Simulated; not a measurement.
# Co2MnGa, PBE with spin-orbit coupling: a self-consistent calculation at fixed positions

Program: an electronic-structure code (development build), plane waves with its own PAW datasets. The cell is a known structure type with other elements put in, at an estimated volume. It was generated, and needn't be a real material.

## Input

Lengths are in Å, energies in eV and positions fractional. Keys for the starting density, mixing and convergence are left out.

```yaml
crystal:
  lattice:
    - [0.0, 2.878746, 2.878746]
    - [2.878746, 0.0, 2.878746]
    - [2.878746, 2.878746, 0.0]
  atoms:
    - { symbol: Co, position: [0.25, 0.25, 0.25], spin: 2.17, spin_axis: [0.17985, 0.69796, 0.69319] }
    - { symbol: Co, position: [0.75, 0.75, 0.75], spin: 2.17, spin_axis: [-0.5835, -0.46199, 0.6679] }
    - { symbol: Mn, position: [0.5, 0.5, 0.5], spin: 3.26, spin_axis: [-0.00555, -0.36494, -0.93102] }
    - { symbol: Ga, position: [0.0, 0.0, 0.0] }
kpoints:
  mp_grid: { grid: [5, 5, 5], shift: [0.0, 0.0, 0.0] }
magnetization:
  noncollinear: true
  spin_orbit: true
scf:
  occupations: { method: gaussian, width: 0.1812 }
hamiltonian:
  pseudopotentials: { kind: paw_fr }
  xc: pbe
basis:
  ecutwfc: 420
```

## Result

The moments were held by a constraint that the input above leaves out: spin_locking {"lock_directions": true}.

- Free energy: -17935.4573 eV per cell, -4483.8643 eV per atom (its zero depends on the PAW datasets)
- Energy extrapolated to zero smearing: -17935.4085 eV per cell
- Valence electrons: 62
- k-points at the start of the run: 125
- Spin: spinor wavefunctions
- Total spin moment of the cell: about (0.0, -1.2, -3.0) μB

Electrons near each atom are the smooth valence density's integral over a sphere (radii in Å: Co 1.39, Mn 1.40, Ga 1.40). The spheres may overlap, only waves up to 11 Å⁻¹ are summed, and the values aren't ionic charges. The spin moments are the program's own, under a smooth weight round each atom that overlaps its neighbours', so an atom can show some of a neighbour's spin and they needn't add up to the total.

| Atom | Electrons | Spin moment (x, y, z), μB |
|---|---|---|
| Co 1 | 16.85 | 0.00, -0.02, -0.04 |
| Co 2 | 16.85 | 0.00, -0.02, -0.04 |
| Mn 3 | 14.57 | -0.02, -1.08, -2.77 |
| Ga 4 | 12.45 | 0.00, -0.01, -0.01 |

Long-wave Fourier components of the smooth valence density, as its integral over the cell times exp(-iG·r), in electrons:

| h k l | d, Å | Re | Im |
|---|---|---|---|
| 0 1 0 | 3.324 | -1.42 | 0.00 |
| 1 0 0 | 3.324 | -1.42 | 0.00 |
| 1 1 1 | 3.324 | -1.42 | 0.00 |
| 0 0 1 | 3.324 | -1.42 | 0.00 |
| 0 1 1 | 2.879 | -5.70 | 0.00 |
| 1 0 1 | 2.879 | -5.70 | 0.00 |
| 1 1 0 | 2.879 | -5.70 | 0.00 |
| 0 1 -1 | 2.036 | 34.0 | 0.00 |
| 1 0 -1 | 2.036 | 34.0 | 0.00 |
| 1 1 2 | 2.036 | 34.0 | 0.00 |
| 1 2 1 | 2.036 | 34.0 | 0.00 |
| 1 -1 0 | 2.036 | 34.0 | 0.00 |
| 2 1 1 | 2.036 | 34.0 | 0.00 |
| 0 1 2 | 1.736 | -0.22 | 0.00 |
